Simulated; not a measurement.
# CsF6Sn, r2SCAN with spin-orbit coupling: a self-consistent calculation at fixed positions

Program: an electronic-structure code (development build), plane waves with its own PAW datasets. The cell is a known structure type with other elements put in, at an estimated volume. It was generated, and needn't be a real material.

## Input

Lengths are in Å, energies in eV and positions fractional. Keys for the starting density, mixing and convergence are left out.

```yaml
crystal:
  lattice:
    - [3.904269, 2.254127, 2.715757]
    - [-3.904269, 2.254127, 2.715757]
    - [0.0, -4.508264, 2.715757]
  atoms:
    - { symbol: Cs, position: [0.5, 0.5, 0.5] }
    - { symbol: F, position: [0.716, 0.789, 0.103] }
    - { symbol: F, position: [0.103, 0.716, 0.789] }
    - { symbol: F, position: [0.789, 0.103, 0.716] }
    - { symbol: F, position: [0.284, 0.211, 0.897] }
    - { symbol: F, position: [0.897, 0.284, 0.211] }
    - { symbol: F, position: [0.211, 0.897, 0.284] }
    - { symbol: Sn, position: [0.0, 0.0, 0.0] }
kpoints:
  mp_grid: { grid: [4, 4, 4], shift: [0.0, 0.0, 0.0] }
magnetization:
  noncollinear: true
  spin_orbit: true
scf:
  occupations: { method: gaussian, width: 0.1135 }
hamiltonian:
  pseudopotentials: { kind: paw_fr }
  xc: r2scan
basis:
  ecutwfc: 500
```

## Result

- Free energy: -16561.3573 eV per cell, -2070.1697 eV per atom (its zero depends on the PAW datasets)
- Energy extrapolated to zero smearing: -16561.3124 eV per cell
- Valence electrons: 65
- k-points at the start of the run: 14
- Spin: spinor wavefunctions, with every site's spin moment under 0.01 μB

Electrons near each atom are the smooth valence density's integral over a sphere (radii in Å: Cs 1.40, F 0.96, Sn 1.40). The spheres may overlap, only waves up to 11 Å⁻¹ are summed, and the values aren't ionic charges.

| Atom | Electrons |
|---|---|
| Cs 1 | 6.67 |
| F 2 | 6.70 |
| F 3 | 6.70 |
| F 4 | 6.70 |
| F 5 | 6.70 |
| F 6 | 6.70 |
| F 7 | 6.70 |
| Sn 8 | 13.28 |

Long-wave Fourier components of the smooth valence density, as its integral over the cell times exp(-iG·r), in electrons:

| h k l | d, Å | Re | Im |
|---|---|---|---|
| 1 0 0 | 5.204 | 15.8 | 0.00 |
| 0 0 1 | 5.204 | 15.8 | 0.00 |
| 0 1 0 | 5.204 | 15.8 | 0.00 |
| 1 0 -1 | 3.904 | 10.9 | 0.00 |
| 1 -1 0 | 3.904 | 10.9 | 0.00 |
| 0 1 -1 | 3.904 | 10.9 | 0.00 |
| 0 1 1 | 3.489 | 15.1 | 0.00 |
| 1 0 1 | 3.489 | 15.1 | 0.00 |
| 1 1 0 | 3.489 | 15.1 | 0.00 |
| 1 -1 1 | 3.123 | 11.9 | 0.00 |
| 1 -1 -1 | 3.123 | 11.9 | 0.00 |
| 1 1 -1 | 3.123 | 11.9 | 0.00 |
| 1 1 1 | 2.716 | -19.1 | 0.00 |
| 2 0 0 | 2.602 | -6.01 | 0.00 |

A later search on this cell and these settings reached a lower state, so the state above isn't the ground state.
